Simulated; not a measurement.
# LaAg, BLYP: a self-consistent calculation at fixed positions

Program: an electronic-structure code (development build), plane waves with its own PAW datasets. The cell is a known structure type with other elements put in, at an estimated volume. It was generated, and needn't be a real material.

## Input

Lengths are in Å, energies in eV and positions fractional. Keys for the starting density, mixing and convergence are left out.

```yaml
crystal:
  lattice:
    - [3.905478, 0.0, 0.0]
    - [0.0, 3.905478, 0.0]
    - [0.0, 0.0, 3.905478]
  atoms:
    - { symbol: La, position: [0.0, 0.0, 0.0] }
    - { symbol: Ag, position: [0.5, 0.5, 0.5] }
kpoints:
  mp_grid: { grid: [5, 5, 5], shift: [0.5, 0.5, 0.5] }
magnetization:
  spin_polarized: false
scf:
  occupations: { method: fermi_dirac }
  lower_state_search: "off"
hamiltonian:
  pseudopotentials: { kind: paw }
  xc: blyp
basis:
  ecutwfc: 420
```

## Result

- Free energy: -13875.4824 eV per cell, -6937.7412 eV per atom (its zero depends on the PAW datasets)
- Energy extrapolated to zero smearing: -13875.4441 eV per cell
- Valence electrons: 30
- k-points at the start of the run: 10
- Spin: not polarised

Electrons near each atom are the smooth valence density's integral over a sphere (radii in Å: La 1.40, Ag 1.40). The spheres may overlap, only waves up to 11 Å⁻¹ are summed, and the values aren't ionic charges.

| Atom | Electrons |
|---|---|
| La 1 | 8.16 |
| Ag 2 | 18.07 |

Long-wave Fourier components of the smooth valence density, as its integral over the cell times exp(-iG·r), in electrons:

| h k l | d, Å | Re | Im |
|---|---|---|---|
| 0 0 1 | 3.905 | -9.11 | 0.00 |
| 0 1 0 | 3.905 | -9.11 | 0.00 |
| 1 0 0 | 3.905 | -9.11 | 0.00 |
| 0 1 1 | 2.762 | 15.2 | 0.00 |
| 0 1 -1 | 2.762 | 15.2 | 0.00 |
| 1 0 1 | 2.762 | 15.2 | 0.00 |
| 1 0 -1 | 2.762 | 15.2 | 0.00 |
| 1 1 0 | 2.762 | 15.2 | 0.00 |
| 1 -1 0 | 2.762 | 15.2 | 0.00 |
| 1 1 1 | 2.255 | -7.39 | 0.00 |
| 1 1 -1 | 2.255 | -7.39 | 0.00 |
| 1 -1 1 | 2.255 | -7.39 | 0.00 |
| 1 -1 -1 | 2.255 | -7.39 | 0.00 |
| 0 0 2 | 1.953 | 9.29 | 0.00 |

This state isn't known to be the ground state.
